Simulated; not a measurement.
# Pd3YbSi, r2SCAN: a self-consistent calculation at fixed positions

Program: an electronic-structure code (development build), plane waves with its own PAW datasets. The cell is a known structure type with other elements put in, at an estimated volume. It was generated, and needn't be a real material.

## Input

Lengths are in Å, energies in eV and positions fractional. Keys for the starting density, mixing and convergence are left out.

```yaml
crystal:
  lattice:
    - [4.217713, 0.0, 0.0]
    - [0.0, 4.217713, 0.0]
    - [0.0, 0.0, 4.217713]
  atoms:
    - { symbol: Pd, position: [0.0, 0.5, 0.5] }
    - { symbol: Pd, position: [0.5, 0.0, 0.5] }
    - { symbol: Pd, position: [0.5, 0.5, 0.0] }
    - { symbol: Yb, position: [0.0, 0.0, 0.0] }
    - { symbol: Si, position: [0.5, 0.5, 0.5] }
kpoints:
  mp_grid: { grid: [4, 4, 4], shift: [0.5, 0.5, 0.5] }
magnetization:
  spin_polarized: false
scf:
  occupations: { method: gaussian, width: 0.2292 }
  lower_state_search: standard
hamiltonian:
  pseudopotentials: { kind: paw }
  xc: r2scan
basis:
  ecutwfc: 500
```

## Result

- Free energy: -35402.8658 eV per cell, -7080.5732 eV per atom (its zero depends on the PAW datasets)
- Energy extrapolated to zero smearing: -35402.7932 eV per cell
- Valence electrons: 82
- k-points at the start of the run: 4
- Spin: not polarised

Electrons near each atom are the smooth valence density's integral over a sphere (radii in Å: Pd 1.40, Yb 1.40, Si 1.40). The spheres may overlap, only waves up to 11 Å⁻¹ are summed, and the values aren't ionic charges.

| Atom | Electrons |
|---|---|
| Pd 1 | 17.90 |
| Pd 2 | 17.90 |
| Pd 3 | 17.90 |
| Yb 4 | 22.15 |
| Si 5 | 6.09 |

Long-wave Fourier components of the smooth valence density, as its integral over the cell times exp(-iG·r), in electrons:

| h k l | d, Å | Re | Im |
|---|---|---|---|
| 0 0 1 | 4.218 | 2.88 | 0.00 |
| 0 1 0 | 4.218 | 2.88 | 0.00 |
| 1 0 0 | 4.218 | 2.88 | 0.00 |
| 0 1 1 | 2.982 | 5.84 | 0.00 |
| 0 1 -1 | 2.982 | 5.84 | 0.00 |
| 1 0 1 | 2.982 | 5.84 | 0.00 |
| 1 0 -1 | 2.982 | 5.84 | 0.00 |
| 1 1 0 | 2.982 | 5.84 | 0.00 |
| 1 -1 0 | 2.982 | 5.84 | 0.00 |
| 1 1 1 | 2.435 | 42.5 | 0.00 |
| 1 1 -1 | 2.435 | 42.5 | 0.00 |
| 1 -1 1 | 2.435 | 42.5 | 0.00 |
| 1 -1 -1 | 2.435 | 42.5 | 0.00 |
| 0 0 2 | 2.109 | 36.6 | 0.00 |

This state isn't known to be the ground state.
